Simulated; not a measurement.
# Nb2Sn2Se2, a composed functional: a self-consistent calculation at fixed positions

Program: an electronic-structure code (development build), plane waves with its own PAW datasets. The cell is a known structure type with other elements put in, at an estimated volume. It was generated, and needn't be a real material.

## Input

Lengths are in Å, energies in eV and positions fractional. Keys for the starting density, mixing and convergence are left out.

```yaml
crystal:
  lattice:
    - [0.0, 0.0, 5.066928]
    - [3.638603, 0.0, 0.0]
    - [1.819301, 6.479488, -2.533464]
  atoms:
    - { symbol: Nb, position: [0.6188, 0.8812, 0.2376], spin: 1.0 }
    - { symbol: Nb, position: [0.3812, 0.1188, 0.7624], spin: 1.0 }
    - { symbol: Sn, position: [0.221, 0.5, 0.0] }
    - { symbol: Sn, position: [0.779, 0.5, 0.0] }
    - { symbol: Se, position: [0.211, 0.789, 0.422] }
    - { symbol: Se, position: [0.789, 0.211, 0.578] }
kpoints:
  mp_grid: { grid: [4, 5, 3], shift: [0, 0, 0] }
magnetization:
  spin_polarized: true
scf:
  occupations: { method: fermi_dirac, width: 0.0547 }
hamiltonian:
  pseudopotentials: { kind: paw }
  xc:
    exchange: pbe
    correlation: pbe
    exx: { coeff: 0.444, omega: 0.223 }
basis:
  ecutwfc: 420
```

## Result

- Free energy: -32118.5198 eV per cell, -5353.0866 eV per atom (its zero depends on the PAW datasets)
- Energy extrapolated to zero smearing: -32118.5149 eV per cell
- Valence electrons: 86
- k-points at the start of the run: 31
- Spin: collinear, with every site's spin moment under 0.01 μB

Electrons near each atom are the smooth valence density's integral over a sphere (radii in Å: Nb 1.40, Sn 1.40, Se 1.40). The spheres may overlap, only waves up to 11 Å⁻¹ are summed, and the values aren't ionic charges.

| Atom | Electrons |
|---|---|
| Nb 1 | 11.23 |
| Nb 2 | 11.23 |
| Sn 3 | 12.90 |
| Sn 4 | 12.90 |
| Se 5 | 15.04 |
| Se 6 | 15.04 |

Long-wave Fourier components of the smooth valence density, as its integral over the cell times exp(-iG·r), in electrons:

| h k l | d, Å | Re | Im |
|---|---|---|---|
| 0 0 1 | 6.479 | 0.48 | 0.00 |
| 1 0 0 | 4.719 | -3.79 | 0.00 |
| 1 0 -1 | 4.719 | -3.79 | 0.00 |
| 0 1 0 | 3.503 | -1.26 | 0.00 |
| 0 1 1 | 3.503 | -1.26 | 0.00 |
| 1 0 1 | 3.287 | -3.22 | 0.00 |
| 1 0 -2 | 3.287 | -3.22 | 0.00 |
| 0 0 2 | 3.240 | 15.8 | 0.00 |
| 1 1 0 | 2.955 | 5.42 | 0.00 |
| 1 -1 -1 | 2.955 | 5.42 | 0.00 |
| 0 1 2 | 2.783 | -36.5 | 0.00 |
| 0 1 -1 | 2.783 | -36.5 | 0.00 |
| 1 1 1 | 2.689 | -21.4 | 0.00 |
| 1 1 -1 | 2.689 | -21.4 | 0.00 |

This state isn't known to be the ground state.
